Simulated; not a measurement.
# Ni, a composed functional: a self-consistent calculation at fixed positions

Program: an electronic-structure code (development build), plane waves with its own PAW datasets. The system is an isolated atom, molecule or cluster in a periodic box.

## Input

Lengths are in Å, energies in eV and positions fractional. Keys for the starting density, mixing and convergence are left out.

```yaml
crystal:
  lattice:
    - [7.423448, 0.0, 0.0]
    - [0.0, 7.438926, 0.0]
    - [0.0, 0.0, 7.920158]
  atoms:
    - { symbol: Ni, position: [0.5, 0.5, 0.5], spin: 2.0 }
kpoints:
  mp_grid: { grid: [1, 1, 1], shift: [0.0, 0.0, 0.0] }
magnetization:
  spin_polarized: true
scf:
  occupations: { method: gaussian, width: 0.0225 }
hamiltonian:
  pseudopotentials: { kind: paw }
  xc:
    exchange: { pbe: { weight: 1.0, kappa: 0.543, mu: 0.1375 } }
    correlation: pbesol
basis:
  ecutwfc: 420
```

## Result

- Free energy: -5803.5614 eV per cell, -5803.5614 eV per atom (its zero depends on the PAW datasets)
- Energy extrapolated to zero smearing: -5803.5553 eV per cell
- Valence electrons: 18
- k-points at the start of the run: 1 (the crystal's symmetry wasn't imposed)
- Spin: collinear
- Total spin moment of the cell: about 2.0 μB

Electrons near each atom are the smooth valence density's integral over a sphere (radii in Å: Ni 1.38). The spheres may overlap, only waves up to 11 Å⁻¹ are summed, and the values aren't ionic charges. The spin moments are the program's own, from other spheres that don't overlap.

| Atom | Electrons | Spin moment, μB |
|---|---|---|
| Ni 1 | 16.80 | 1.98 |

Long-wave Fourier components of the smooth valence density, as its integral over the cell times exp(-iG·r), in electrons:

| h k l | d, Å | Re | Im |
|---|---|---|---|
| 0 0 1 | 7.920 | -17.1 | 0.00 |
| 0 1 0 | 7.439 | -17.0 | 0.00 |
| 1 0 0 | 7.423 | -17.0 | 0.00 |
| 0 1 1 | 5.422 | 16.3 | 0.00 |
| 0 1 -1 | 5.422 | 16.2 | 0.00 |
| 1 0 1 | 5.416 | 16.3 | 0.00 |
| 1 0 -1 | 5.416 | 16.2 | 0.00 |
| 1 1 0 | 5.255 | 16.1 | 0.00 |
| 1 -1 0 | 5.255 | 16.2 | 0.00 |
| 1 1 1 | 4.379 | -15.5 | 0.00 |
| 1 1 -1 | 4.379 | -15.4 | 0.00 |
| 1 -1 1 | 4.379 | -15.5 | 0.00 |
| 1 -1 -1 | 4.379 | -15.5 | 0.00 |
| 0 0 2 | 3.960 | 15.1 | 0.00 |

This state isn't known to be the ground state.
